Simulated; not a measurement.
# CaMg2Sb2, r2SCAN: a self-consistent calculation at fixed positions

Program: an electronic-structure code (development build), plane waves with its own PAW datasets. The cell is disordered. It was generated, and needn't be a real material.

## Input

Lengths are in Å, energies in eV and positions fractional. Keys for the starting density, mixing and convergence are left out.

```yaml
crystal:
  lattice:
    - [5.66629, -0.008086, -1.12846]
    - [-0.002646, 4.833194, 0.123648]
    - [-0.002926, 0.254666, 5.239828]
  atoms:
    - { symbol: Ca, position: [0.92389, 0.261721, 0.973325] }
    - { symbol: Mg, position: [0.362294, 0.533828, 0.761569] }
    - { symbol: Mg, position: [0.322697, 0.815844, 0.229612] }
    - { symbol: Sb, position: [0.887597, 0.792997, 0.566706] }
    - { symbol: Sb, position: [0.60847, 0.302187, 0.392738] }
kpoints:
  mp_grid: { grid: [3, 4, 4], shift: [0.0, 0.0, 0.0] }
magnetization:
  spin_polarized: false
scf:
  occupations: { method: fermi_dirac }
  lower_state_search: "off"
hamiltonian:
  pseudopotentials: { kind: paw }
  xc: r2scan
basis:
  ecutwfc: 500
```

## Result

- Free energy: -18673.1032 eV per cell, -3734.6206 eV per atom (its zero depends on the PAW datasets)
- Energy extrapolated to zero smearing: -18673.0629 eV per cell
- Valence electrons: 60
- k-points at the start of the run: 26
- Spin: not polarised

Electrons near each atom are the smooth valence density's integral over a sphere (radii in Å: Ca 1.40, Mg 1.40, Sb 1.40). The spheres may overlap, only waves up to 11 Å⁻¹ are summed, and the values aren't ionic charges.

| Atom | Electrons |
|---|---|
| Ca 1 | 8.43 |
| Mg 2 | 8.84 |
| Mg 3 | 8.86 |
| Sb 4 | 13.13 |
| Sb 5 | 13.20 |

Long-wave Fourier components of the smooth valence density, as the integral over the cell of the density times exp(-iG·r), in electrons:

| h k l | d, Å | Re | Im |
|---|---|---|---|
| 1 0 0 | 5.666 | -2.55 | 5.32 |
| 0 0 1 | 5.130 | -11.4 | -1.29 |
| 0 1 0 | 4.821 | -6.03 | 2.16 |
| 1 0 -1 | 4.238 | 4.47 | -18.7 |
| 1 1 0 | 3.686 | 18.0 | 7.81 |
| 1 -1 0 | 3.658 | -2.44 | -3.02 |
| 0 1 1 | 3.651 | -4.27 | -14.1 |
| 1 0 1 | 3.479 | 3.61 | -1.85 |
| 0 1 -1 | 3.390 | 2.93 | 0.89 |
| 1 -1 -1 | 3.274 | 1.97 | 1.97 |
| 1 1 -1 | 3.099 | 9.93 | -11.9 |
| 1 1 1 | 2.898 | -8.27 | -20.7 |
| 2 0 0 | 2.833 | 0.80 | 16.7 |
| 1 -1 1 | 2.750 | -16.7 | 29.0 |

This state isn't known to be the ground state.
